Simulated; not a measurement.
# Ge2Tl2Sr, r2SCAN: a self-consistent calculation at fixed positions

Program: an electronic-structure code (development build), plane waves with its own PAW datasets. The cell is a known structure type with other elements put in, at an estimated volume. It was generated, and needn't be a real material.

## Input

Lengths are in Å, energies in eV and positions fractional. Keys for the starting density, mixing and convergence are left out.

```yaml
crystal:
  lattice:
    - [0.0, 4.779992, 0.0]
    - [4.779992, 0.0, 0.0]
    - [2.389996, 2.389996, -5.827294]
  atoms:
    - { symbol: Ge, position: [0.386, 0.386, 0.228] }
    - { symbol: Ge, position: [0.614, 0.614, 0.772] }
    - { symbol: Tl, position: [0.75, 0.25, 0.5] }
    - { symbol: Tl, position: [0.25, 0.75, 0.5] }
    - { symbol: Sr, position: [0.0, 0.0, 0.0] }
kpoints:
  mp_grid: { grid: [4, 4, 3], shift: [0.0, 0.0, 0.5] }
magnetization:
  spin_polarized: false
scf:
  occupations: { method: cold, width: 0.0613 }
  lower_state_search: "off"
hamiltonian:
  pseudopotentials: { kind: paw }
  xc: r2scan
basis:
  ecutwfc: 500
```

## Result

- Free energy: -35078.6166 eV per cell, -7015.7233 eV per atom (its zero depends on the PAW datasets)
- Energy extrapolated to zero smearing: -35078.6153 eV per cell
- Valence electrons: 64
- k-points at the start of the run: 17
- Spin: not polarised

Electrons near each atom are the smooth valence density's integral over a sphere (radii in Å: Ge 1.40, Tl 1.40, Sr 1.40). The spheres may overlap, only waves up to 11 Å⁻¹ are summed, and the values aren't ionic charges.

| Atom | Electrons |
|---|---|
| Ge 1 | 12.88 |
| Ge 2 | 12.88 |
| Tl 3 | 11.36 |
| Tl 4 | 11.36 |
| Sr 5 | 8.00 |

Long-wave Fourier components of the smooth valence density, as its integral over the cell times exp(-iG·r), in electrons:

| h k l | d, Å | Re | Im |
|---|---|---|---|
| 0 0 1 | 5.827 | -10.5 | 0.00 |
| 0 1 0 | 4.423 | -11.0 | 0.00 |
| 0 1 1 | 4.423 | -11.0 | 0.00 |
| 1 0 0 | 4.423 | -11.0 | 0.00 |
| 1 0 1 | 4.423 | -11.0 | 0.00 |
| 1 1 1 | 3.380 | 10.1 | 0.00 |
| 1 -1 0 | 3.380 | 10.2 | 0.00 |
| 0 1 2 | 3.015 | 15.2 | 0.00 |
| 0 1 -1 | 3.015 | 15.2 | 0.00 |
| 1 0 2 | 3.015 | 15.2 | 0.00 |
| 1 0 -1 | 3.015 | 15.2 | 0.00 |
| 1 1 0 | 2.924 | 20.5 | 0.00 |
| 1 1 2 | 2.924 | 20.5 | 0.00 |
| 1 -1 1 | 2.924 | 20.5 | 0.00 |

This state isn't known to be the ground state.
